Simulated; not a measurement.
# Tm4S6, PBE: a self-consistent calculation at fixed positions

Program: an electronic-structure code (development build), plane waves with its own PAW datasets. The cell matches entry 9007753 of the Crystallography Open Database, at 1.005 times its volume per atom.

## Input

Lengths are in Å, energies in eV and positions fractional. Keys for the starting density, mixing and convergence are left out.

```yaml
crystal:
  lattice:
    - [6.780053, 0.0, 0.0]
    - [-3.390026, 5.871698, 0.0]
    - [-3.390026, 1.957229, 6.089495]
  atoms:
    - { symbol: Tm, position: [0.35007, 0.64993, 0.05021] }
    - { symbol: Tm, position: [0.14993, 0.85007, 0.44979] }
    - { symbol: Tm, position: [0.64993, 0.35007, 0.94979] }
    - { symbol: Tm, position: [0.85007, 0.14993, 0.55021] }
    - { symbol: S, position: [0.5526, 0.75, 0.75] }
    - { symbol: S, position: [0.25, 0.0526, 0.75] }
    - { symbol: S, position: [0.9474, 0.4474, 0.75] }
    - { symbol: S, position: [0.4474, 0.25, 0.25] }
    - { symbol: S, position: [0.75, 0.9474, 0.25] }
    - { symbol: S, position: [0.0526, 0.5526, 0.25] }
kpoints:
  mp_grid: { grid: [3, 3, 3], shift: [0.0, 0.0, 0.5] }
magnetization:
  spin_polarized: false
scf:
  occupations: { method: fermi_dirac }
  lower_state_search: "off"
hamiltonian:
  pseudopotentials: { kind: paw }
  xc: pbe
basis:
  ecutwfc: 420
```

## Result

- Free energy: -57074.9505 eV per cell, -5707.4950 eV per atom (its zero depends on the PAW datasets)
- Energy extrapolated to zero smearing: -57074.1788 eV per cell
- Valence electrons: 128
- k-points at the start of the run: 6
- Spin: not polarised

Electrons near each atom are the smooth valence density's integral over a sphere (radii in Å: Tm 1.40, S 1.32). The spheres may overlap, only waves up to 11 Å⁻¹ are summed, and the values aren't ionic charges.

| Atom | Electrons |
|---|---|
| Tm 1 | 20.87 |
| Tm 2 | 20.87 |
| Tm 3 | 20.87 |
| Tm 4 | 20.87 |
| S 5 | 5.38 |
| S 6 | 5.38 |
| S 7 | 5.38 |
| S 8 | 5.38 |
| S 9 | 5.38 |
| S 10 | 5.38 |

Long-wave Fourier components of the smooth valence density, as its integral over the cell times exp(-iG·r), in electrons:

| h k l | d, Å | Re | Im |
|---|---|---|---|
| 1 0 -1 | 4.939 | -27.0 | 0.00 |
| 0 1 1 | 4.939 | -27.0 | 0.00 |
| 1 -1 0 | 4.939 | -27.0 | 0.00 |
| 0 1 -1 | 3.605 | -53.3 | 0.00 |
| 1 -1 -2 | 3.605 | -53.3 | 0.00 |
| 1 0 1 | 3.605 | -53.3 | 0.00 |
| 1 1 0 | 3.390 | 57.7 | 0.00 |
| 2 -1 -1 | 3.390 | 57.7 | 0.00 |
| 1 -2 -1 | 3.390 | 57.7 | 0.00 |
| 0 0 2 | 3.045 | 34.8 | 0.00 |
| 1 1 -1 | 2.962 | -13.1 | 0.00 |
| 2 -1 -2 | 2.962 | 13.1 | 0.00 |
| 1 1 1 | 2.962 | 13.1 | 0.00 |
| 1 -2 0 | 2.962 | 13.1 | 0.00 |

This state isn't known to be the ground state.
